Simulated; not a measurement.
# Pb2Se2Te, PBE: a self-consistent calculation at fixed positions

Program: an electronic-structure code (development build), plane waves with its own PAW datasets. The cell is a known structure type with other elements put in, then strained and with its atoms displaced. It was generated, and needn't be a real material.

## Input

Lengths are in Å, energies in eV and positions fractional. Keys for the starting density, mixing and convergence are left out.

```yaml
crystal:
  lattice:
    - [4.204574, -0.01524, 0.026134]
    - [-2.115486, 3.597713, 0.012953]
    - [-2.046006, 1.274078, 9.470254]
  atoms:
    - { symbol: Pb, position: [0.333431, 0.47982, 0.210024] }
    - { symbol: Pb, position: [0.664432, 0.46103, 0.848569] }
    - { symbol: Se, position: [0.320687, 0.843345, 0.640568] }
    - { symbol: Se, position: [0.747934, 0.156338, 0.320498] }
    - { symbol: Te, position: [0.056352, 0.985974, 0.974911] }
kpoints:
  mp_grid: { grid: [5, 5, 2], shift: [0.0, 0.0, 0.5] }
magnetization:
  spin_polarized: false
scf:
  occupations: { method: fermi_dirac }
  lower_state_search: "off"
hamiltonian:
  pseudopotentials: { kind: paw }
  xc: pbe
basis:
  ecutwfc: 420
```

## Result

- Free energy: -41728.0038 eV per cell, -8345.6008 eV per atom (its zero depends on the PAW datasets)
- Energy extrapolated to zero smearing: -41727.9482 eV per cell
- Valence electrons: 76
- k-points at the start of the run: 25
- Spin: not polarised

Electrons near each atom are the smooth valence density's integral over a sphere (radii in Å: Pb 1.40, Se 1.40, Te 1.40). The spheres may overlap, only waves up to 11 Å⁻¹ are summed, and the values aren't ionic charges.

| Atom | Electrons |
|---|---|
| Pb 1 | 12.16 |
| Pb 2 | 12.27 |
| Se 3 | 14.74 |
| Se 4 | 15.12 |
| Te 5 | 14.46 |

Long-wave Fourier components of the smooth valence density, as its integral over the cell times exp(-iG·r), in electrons:

| h k l | d, Å | Re | Im |
|---|---|---|---|
| 0 0 1 | 9.473 | 9.19 | -1.59 |
| 0 0 2 | 4.737 | -11.8 | 5.82 |
| 1 -1 -1 | 3.609 | 2.75 | -7.83 |
| 1 0 0 | 3.596 | -4.07 | -2.55 |
| 0 1 0 | 3.555 | 6.95 | -2.26 |
| 1 -1 0 | 3.529 | -4.55 | -1.09 |
| 0 1 1 | 3.493 | -19.6 | -0.32 |
| 1 0 -1 | 3.489 | 3.00 | 2.09 |
| 1 0 1 | 3.247 | 15.5 | -1.19 |
| 1 -1 -2 | 3.235 | 6.58 | -17.0 |
| 0 1 -1 | 3.185 | 12.0 | -4.50 |
| 0 0 3 | 3.158 | 16.5 | 20.3 |
| 1 -1 1 | 3.070 | 41.0 | -9.75 |
| 0 1 2 | 3.055 | 30.1 | 4.71 |

This state isn't known to be the ground state.
